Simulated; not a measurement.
# P4W2, r2SCAN +U: a self-consistent calculation at fixed positions

Program: an electronic-structure code (development build), plane waves with its own PAW datasets. The cell is strained, with displaced atoms. It was generated, and needn't be a real material.

## Input

Lengths are in Å, energies in eV and positions fractional. Keys for the starting density, mixing and convergence are left out.

```yaml
crystal:
  lattice:
    - [-0.034457, 3.113417, 0.051162]
    - [4.178381, -1.602934, 0.018794]
    - [-0.661518, 1.458033, -6.603368]
  atoms:
    - { symbol: P, position: [0.209707, 0.276947, 0.957625] }
    - { symbol: P, position: [0.788112, 0.74375, 0.006566] }
    - { symbol: P, position: [0.539412, 0.803556, 0.601956] }
    - { symbol: P, position: [0.398047, 0.20965, 0.359459] }
    - { symbol: W, position: [0.738911, 0.335688, 0.719521] }
    - { symbol: W, position: [0.223208, 0.630197, 0.31868] }
kpoints:
  mp_grid: { grid: [6, 4, 3], shift: [0.5, 0.5, 0.0] }
magnetization:
  spin_polarized: false
scf:
  occupations: { method: fermi_dirac }
  lower_state_search: "off"
hamiltonian:
  pseudopotentials: { kind: paw }
  xc: r2scan
  hubbard:
    projectors: all-electron-ortho-atomic
    sites: [{ species: P, l: p, u_eff: 5.87 }]
basis:
  ecutwfc: 500
```

## Result

- Free energy: -23812.5111 eV per cell, -3968.7519 eV per atom (its zero depends on the PAW datasets)
- Energy extrapolated to zero smearing: -23812.4799 eV per cell
- Valence electrons: 48
- k-points at the start of the run: 36
- Spin: not polarised

Electrons near each atom are the smooth valence density's integral over a sphere (radii in Å: P 1.39, W 1.40). The spheres may overlap, only waves up to 11 Å⁻¹ are summed, and the values aren't ionic charges.

| Atom | Electrons |
|---|---|
| P 1 | 5.64 |
| P 2 | 4.99 |
| P 3 | 5.25 |
| P 4 | 5.11 |
| W 5 | 13.15 |
| W 6 | 12.98 |

Eigenvalues of the Hubbard occupation matrices (for one spin):

- P 1 3p: 0.47 0.57 0.64
- P 2 3p: 0.49 0.55 0.66
- P 3 3p: 0.54 0.58 0.65
- P 4 3p: 0.54 0.58 0.66

Long-wave Fourier components of the smooth valence density, as its integral over the cell times exp(-iG·r), in electrons:

| h k l | d, Å | Re | Im |
|---|---|---|---|
| 0 0 1 | 6.619 | -5.25 | 1.11 |
| 0 1 0 | 4.136 | -10.6 | -1.36 |
| 0 1 -1 | 3.691 | -9.13 | -2.53 |
| 0 1 1 | 3.349 | 12.0 | -0.54 |
| 0 0 2 | 3.309 | -8.84 | 4.22 |
| 1 -1 1 | 2.872 | 11.5 | -1.66 |
| 1 -1 0 | 2.863 | -8.11 | 0.20 |
| 1 0 0 | 2.863 | -1.56 | -0.50 |
| 1 0 1 | 2.783 | -10.8 | 0.51 |
| 0 1 -2 | 2.732 | 8.01 | 5.52 |
| 1 0 -1 | 2.496 | 12.8 | 2.79 |
| 0 1 2 | 2.458 | 2.72 | 0.39 |
| 1 -1 2 | 2.454 | 7.16 | 0.61 |
| 1 -1 -1 | 2.437 | -0.21 | -0.46 |

This state isn't known to be the ground state.
